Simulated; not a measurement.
# K2NaAlF6, r2SCAN: a self-consistent calculation at fixed positions

Program: an electronic-structure code (development build), plane waves with its own PAW datasets. The cell is strained, with displaced atoms. It was generated, and needn't be a real material.

## Input

Lengths are in Å, energies in eV and positions fractional. Keys for the starting density, mixing and convergence are left out.

```yaml
crystal:
  lattice:
    - [0.008391, 4.005365, 3.999876]
    - [3.992125, 0.009308, 3.99896]
    - [3.989362, 4.001686, 0.01207]
  atoms:
    - { symbol: K, position: [0.217004, 0.259584, 0.312554] }
    - { symbol: K, position: [0.780178, 0.72504, 0.730172] }
    - { symbol: Na, position: [0.529592, 0.524472, 0.442197] }
    - { symbol: Al, position: [0.011942, 0.995898, 0.014181] }
    - { symbol: F, position: [0.802936, 0.235754, 0.220573] }
    - { symbol: F, position: [0.208876, 0.812532, 0.24052] }
    - { symbol: F, position: [0.222076, 0.755083, 0.813992] }
    - { symbol: F, position: [0.771697, 0.234059, 0.772682] }
    - { symbol: F, position: [0.23314, 0.213962, 0.78048] }
    - { symbol: F, position: [0.740928, 0.77266, 0.281958] }
kpoints:
  mp_grid: { grid: [4, 4, 4], shift: [0.5, 0.5, 0.5] }
magnetization:
  spin_polarized: false
scf:
  occupations: { method: gaussian, width: 0.0563 }
  lower_state_search: "off"
hamiltonian:
  pseudopotentials: { kind: paw }
  xc: r2scan
basis:
  ecutwfc: 500
```

## Result

- Free energy: -9988.7794 eV per cell, -998.8779 eV per atom (its zero depends on the PAW datasets)
- Energy extrapolated to zero smearing: -9988.7794 eV per cell
- Valence electrons: 72
- k-points at the start of the run: 32
- Spin: not polarised

Electrons near each atom are the smooth valence density's integral over a sphere (radii in Å: K 1.40, Na 1.40, Al 1.40, F 0.96). The spheres may overlap, only waves up to 11 Å⁻¹ are summed, and the values aren't ionic charges.

| Atom | Electrons |
|---|---|
| K 1 | 7.87 |
| K 2 | 7.87 |
| Na 3 | 8.93 |
| Al 4 | 4.90 |
| F 5 | 6.83 |
| F 6 | 6.85 |
| F 7 | 6.80 |
| F 8 | 6.77 |
| F 9 | 6.82 |
| F 10 | 6.80 |

Long-wave Fourier components of the smooth valence density, as the integral over the cell of the density times exp(-iG·r), in electrons:

| h k l | d, Å | Re | Im |
|---|---|---|---|
| 1 1 1 | 4.622 | 0.50 | -0.98 |
| 1 0 0 | 4.609 | 2.43 | 1.30 |
| 0 1 0 | 4.608 | -1.52 | 0.75 |
| 0 0 1 | 4.604 | -4.39 | -2.77 |
| 1 0 1 | 3.999 | 8.51 | -1.30 |
| 1 1 0 | 3.993 | 7.95 | -6.40 |
| 0 1 1 | 3.986 | 9.09 | -0.79 |
| 2 1 1 | 2.830 | 5.73 | -3.73 |
| 1 2 1 | 2.825 | 5.65 | -2.34 |
| 1 1 2 | 2.825 | 4.88 | 2.17 |
| 1 -1 0 | 2.821 | 6.83 | -1.11 |
| 0 1 -1 | 2.821 | 5.24 | -1.50 |
| 1 0 -1 | 2.817 | 5.45 | -4.35 |
| 2 1 2 | 2.414 | -7.36 | -1.43 |

This state isn't known to be the ground state.
